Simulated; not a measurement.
# Mn2Ca2F12, PBE: a self-consistent calculation at fixed positions

Program: an electronic-structure code (development build), plane waves with its own PAW datasets. The cell is a known structure type with other elements put in, at an estimated volume. It was generated, and needn't be a real material.

## Input

Lengths are in Å, energies in eV and positions fractional. Keys for the starting density, mixing and convergence are left out.

```yaml
crystal:
  lattice:
    - [5.40958278, 9.36966969, 0.0]
    - [-2.70479139, 4.68483484, 0.0]
    - [0.0, -3.12322289, 4.78272613]
  atoms:
    - { symbol: Mn, position: [0.0, 0.0, 0.0] }
    - { symbol: Mn, position: [0.5, 0.0, 0.0] }
    - { symbol: Ca, position: [0.25, 0.5, 0.5] }
    - { symbol: Ca, position: [0.75, 0.5, 0.5] }
    - { symbol: F, position: [0.11, 0.63, 0.775] }
    - { symbol: F, position: [0.61, 0.63, 0.775] }
    - { symbol: F, position: [0.4625, 0.22, 0.775] }
    - { symbol: F, position: [0.9625, 0.22, 0.775] }
    - { symbol: F, position: [0.315, 0.925, 0.775] }
    - { symbol: F, position: [0.815, 0.925, 0.775] }
    - { symbol: F, position: [0.39, 0.37, 0.225] }
    - { symbol: F, position: [0.89, 0.37, 0.225] }
    - { symbol: F, position: [0.0375, 0.78, 0.225] }
    - { symbol: F, position: [0.5375, 0.78, 0.225] }
    - { symbol: F, position: [0.185, 0.075, 0.225] }
    - { symbol: F, position: [0.685, 0.075, 0.225] }
kpoints:
  mp_grid: { grid: [2, 4, 4], shift: [0.0, 0.0, 0.5] }
magnetization:
  spin_polarized: false
scf:
  occupations: { method: fermi_dirac }
hamiltonian:
  pseudopotentials: { kind: paw }
  xc: pbe
basis:
  ecutwfc: 420
```

## Result

- Free energy: -21141.6444 eV per cell, -1321.3528 eV per atom (its zero depends on the PAW datasets)
- Energy extrapolated to zero smearing: -21141.2415 eV per cell
- Valence electrons: 134
- k-points at the start of the run: 16
- Spin: not polarised

Electrons near each atom are the smooth valence density's integral over a sphere (radii in Å: Mn 1.40, Ca 1.40, F 0.96). The spheres may overlap, only waves up to 11 Å⁻¹ are summed, and the values aren't ionic charges.

| Atom | Electrons |
|---|---|
| Mn 1 | 15.14 |
| Mn 2 | 15.14 |
| Ca 3 | 8.42 |
| Ca 4 | 8.42 |
| F 5 | 6.65 |
| F 6 | 6.65 |
| F 7 | 6.65 |
| F 8 | 6.65 |
| F 9 | 6.65 |
| F 10 | 6.65 |
| F 11 | 6.65 |
| F 12 | 6.65 |
| F 13 | 6.65 |
| F 14 | 6.65 |
| F 15 | 6.65 |
| F 16 | 6.65 |

Long-wave Fourier components of the smooth valence density, as its integral over the cell times exp(-iG·r), in electrons:

| h k l | d, Å | Re | Im |
|---|---|---|---|
| 0 0 1 | 4.783 | 22.0 | 0.00 |
| 2 0 0 | 4.454 | 19.7 | 0.00 |
| 0 1 0 | 4.454 | 19.7 | 0.00 |
| 2 1 -1 | 4.454 | 19.7 | 0.00 |
| 2 0 -1 | 3.922 | 42.6 | 0.00 |
| 0 1 -1 | 3.922 | 42.6 | 0.00 |
| 2 1 0 | 3.922 | 42.6 | 0.00 |
| 2 0 1 | 2.848 | 27.4 | 0.00 |
| 0 1 1 | 2.848 | 27.4 | 0.00 |
| 2 1 -2 | 2.848 | 27.4 | 0.00 |
| 2 -1 0 | 2.705 | 0.50 | 0.00 |
| 4 1 -1 | 2.705 | 0.50 | 0.00 |
| 2 2 -1 | 2.705 | 0.50 | 0.00 |
| 2 0 -2 | 2.447 | 2.28 | 0.00 |

This state isn't known to be the ground state.
